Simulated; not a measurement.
# S2Au4, PBE: a self-consistent calculation at fixed positions

Program: an electronic-structure code (development build), plane waves with its own PAW datasets. The cell is a known structure type with other elements put in, at an estimated volume. It was generated, and needn't be a real material.

## Input

Lengths are in Å, energies in eV and positions fractional. Keys for the starting density, mixing and convergence are left out.

```yaml
crystal:
  lattice:
    - [0.0, 3.714585, 3.714585]
    - [3.714585, 0.0, 3.714585]
    - [3.714585, 3.714585, 0.0]
  atoms:
    - { symbol: S, position: [0.0, 0.0, 0.0] }
    - { symbol: S, position: [0.25, 0.25, 0.25] }
    - { symbol: Au, position: [0.625, 0.625, 0.625] }
    - { symbol: Au, position: [0.125, 0.625, 0.625] }
    - { symbol: Au, position: [0.625, 0.625, 0.125] }
    - { symbol: Au, position: [0.625, 0.125, 0.625] }
kpoints:
  mp_grid: { grid: [4, 4, 4], shift: [0.0, 0.0, 0.0] }
magnetization:
  spin_polarized: false
scf:
  occupations: { method: fermi_dirac, width: 0.0365 }
  lower_state_search: "off"
hamiltonian:
  pseudopotentials: { kind: paw }
  xc: pbe
basis:
  ecutwfc: 420
```

## Result

- Free energy: -54396.4435 eV per cell, -9066.0739 eV per atom (its zero depends on the PAW datasets)
- Energy extrapolated to zero smearing: -54396.4253 eV per cell
- Valence electrons: 88
- k-points at the start of the run: 8
- Spin: not polarised

Electrons near each atom are the smooth valence density's integral over a sphere (radii in Å: S 1.32, Au 1.40). The spheres may overlap, only waves up to 11 Å⁻¹ are summed, and the values aren't ionic charges.

| Atom | Electrons |
|---|---|
| S 1 | 4.93 |
| S 2 | 4.93 |
| Au 3 | 18.09 |
| Au 4 | 18.09 |
| Au 5 | 18.09 |
| Au 6 | 18.09 |

Long-wave Fourier components of the smooth valence density, as its integral over the cell times exp(-iG·r), in electrons:

| h k l | d, Å | Re | Im |
|---|---|---|---|
| 0 0 1 | 4.289 | -17.0 | 17.0 |
| 0 1 0 | 4.289 | -17.0 | 17.0 |
| 1 0 0 | 4.289 | -17.0 | 17.0 |
| 1 1 1 | 4.289 | -17.0 | -17.0 |
| 0 1 -1 | 2.627 | 3.83 | 0.00 |
| 1 0 -1 | 2.627 | 3.83 | 0.00 |
| 1 1 2 | 2.627 | 3.83 | 0.00 |
| 1 2 1 | 2.627 | 3.83 | 0.00 |
| 1 -1 0 | 2.627 | 3.83 | 0.00 |
| 2 1 1 | 2.627 | 3.83 | 0.00 |
| 0 1 2 | 2.240 | 13.1 | 13.1 |
| 0 2 1 | 2.240 | 13.1 | 13.1 |
| 1 0 2 | 2.240 | 13.1 | 13.1 |
| 1 1 -1 | 2.240 | 13.1 | -13.1 |

This state isn't known to be the ground state.
